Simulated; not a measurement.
# NaI, PBE with spin-orbit coupling: a self-consistent calculation at fixed positions

Program: an electronic-structure code (development build), plane waves with its own PAW datasets. The cell is a known structure type with other elements put in, then strained and with its atoms displaced. It was generated, and needn't be a real material.

## Input

Lengths are in Å, energies in eV and positions fractional. Keys for the starting density, mixing and convergence are left out.

```yaml
crystal:
  lattice:
    - [0.037801, 3.288819, 3.386107]
    - [3.180546, 0.074984, 3.348924]
    - [3.202353, 3.273444, 0.053177]
  atoms:
    - { symbol: Na, position: [0.989194, 0.989409, 0.008304] }
    - { symbol: I, position: [0.51759, 0.522156, 0.491959] }
kpoints:
  mp_grid: { grid: [5, 5, 5], shift: [0.5, 0.0, 0.0] }
magnetization:
  noncollinear: true
  spin_orbit: true
scf:
  occupations: { method: cold, width: 0.0622 }
hamiltonian:
  pseudopotentials: { kind: paw_fr }
  xc: pbe
basis:
  ecutwfc: 420
```

## Result

- Free energy: -9004.9192 eV per cell, -4502.4596 eV per atom (its zero depends on the PAW datasets)
- Energy extrapolated to zero smearing: -9004.9192 eV per cell
- Valence electrons: 26
- k-points at the start of the run: 63
- Spin: spinor wavefunctions, with every site's spin moment under 0.01 μB

Electrons near each atom are the smooth valence density's integral over a sphere (radii in Å: Na 1.40, I 1.40). The spheres may overlap, only waves up to 11 Å⁻¹ are summed, and the values aren't ionic charges.

| Atom | Electrons |
|---|---|
| Na 1 | 8.18 |
| I 2 | 15.15 |

Long-wave Fourier components of the smooth valence density, as its integral over the cell times exp(-iG·r), in electrons:

| h k l | d, Å | Re | Im |
|---|---|---|---|
| 1 1 1 | 3.816 | -4.73 | 3.02 |
| 1 0 0 | 3.756 | -4.80 | 1.82 |
| 0 0 1 | 3.737 | -4.82 | -0.98 |
| 0 1 0 | 3.701 | -4.67 | 2.14 |
| 1 1 0 | 3.340 | 17.6 | -1.80 |
| 1 0 1 | 3.242 | 17.6 | -0.54 |
| 0 1 1 | 3.172 | 17.3 | -0.84 |
| 2 1 1 | 2.359 | 13.4 | -1.52 |
| 1 2 1 | 2.305 | 13.1 | -1.68 |
| 0 1 -1 | 2.295 | 13.3 | -0.75 |
| 1 0 -1 | 2.295 | 13.4 | -0.53 |
| 1 1 2 | 2.289 | 13.4 | -0.95 |
| 1 -1 0 | 2.247 | 13.2 | 0.22 |
| 2 2 1 | 2.020 | -0.62 | 3.99 |

This state isn't known to be the ground state.
